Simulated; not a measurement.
# In5IrYb, PBE: a self-consistent calculation at fixed positions

Program: an electronic-structure code (development build), plane waves with its own PAW datasets. The cell is strained, with displaced atoms. It was generated, and needn't be a real material.

## Input

Lengths are in Å, energies in eV and positions fractional. Keys for the starting density, mixing and convergence are left out.

```yaml
crystal:
  lattice:
    - [4.65564, 0.000185, 0.001957]
    - [0.000185, 4.639805, 0.000403]
    - [0.003135, 0.000646, 7.444938]
  atoms:
    - { symbol: In, position: [0.50925, 0.513575, 0.002026] }
    - { symbol: Ir, position: [0.997291, 0.011003, 0.499587] }
    - { symbol: In, position: [0.47451, 0.021052, 0.299263] }
    - { symbol: In, position: [0.039953, 0.505124, 0.30203] }
    - { symbol: In, position: [0.471873, 0.013342, 0.685882] }
    - { symbol: In, position: [0.009171, 0.482706, 0.704158] }
    - { symbol: Yb, position: [0.988557, 0.017883, 0.995001] }
kpoints:
  mp_grid: { grid: [4, 4, 3], shift: [0.5, 0.0, 0.5] }
magnetization:
  spin_polarized: false
scf:
  occupations: { method: fermi_dirac }
  lower_state_search: "off"
hamiltonian:
  pseudopotentials: { kind: paw }
  xc: pbe
basis:
  ecutwfc: 420
```

## Result

- Free energy: -53721.4938 eV per cell, -7674.4991 eV per atom (its zero depends on the PAW datasets)
- Energy extrapolated to zero smearing: -53721.4270 eV per cell
- Valence electrons: 106
- k-points at the start of the run: 24
- Spin: not polarised

Electrons near each atom are the smooth valence density's integral over a sphere (radii in Å: In 1.40, Ir 1.40, Yb 1.40). The spheres may overlap, only waves up to 11 Å⁻¹ are summed, and the values aren't ionic charges.

| Atom | Electrons |
|---|---|
| In 1 | 11.49 |
| Ir 2 | 16.06 |
| In 3 | 11.57 |
| In 4 | 11.55 |
| In 5 | 11.59 |
| In 6 | 11.56 |
| Yb 7 | 22.08 |

Long-wave Fourier components of the smooth valence density, as the integral over the cell of the density times exp(-iG·r), in electrons:

| h k l | d, Å | Re | Im |
|---|---|---|---|
| 0 0 1 | 7.445 | 3.16 | 0.27 |
| 1 0 0 | 4.656 | 23.4 | -4.18 |
| 0 1 0 | 4.640 | 23.3 | -5.25 |
| 1 0 1 | 3.949 | -3.71 | 5.02 |
| 1 0 -1 | 3.946 | -0.50 | 2.27 |
| 0 1 1 | 3.938 | -2.92 | 0.75 |
| 0 1 -1 | 3.937 | -4.65 | 0.03 |
| 0 0 2 | 3.723 | 11.3 | 0.31 |
| 1 1 0 | 3.287 | 3.87 | -1.59 |
| 1 -1 0 | 3.286 | 4.20 | 2.98 |
| 1 1 1 | 3.007 | 26.4 | -1.11 |
| 1 -1 1 | 3.007 | 23.2 | 3.32 |
| 1 -1 -1 | 3.006 | 23.3 | 2.52 |
| 1 1 -1 | 3.006 | 20.8 | -1.72 |

This state isn't known to be the ground state.
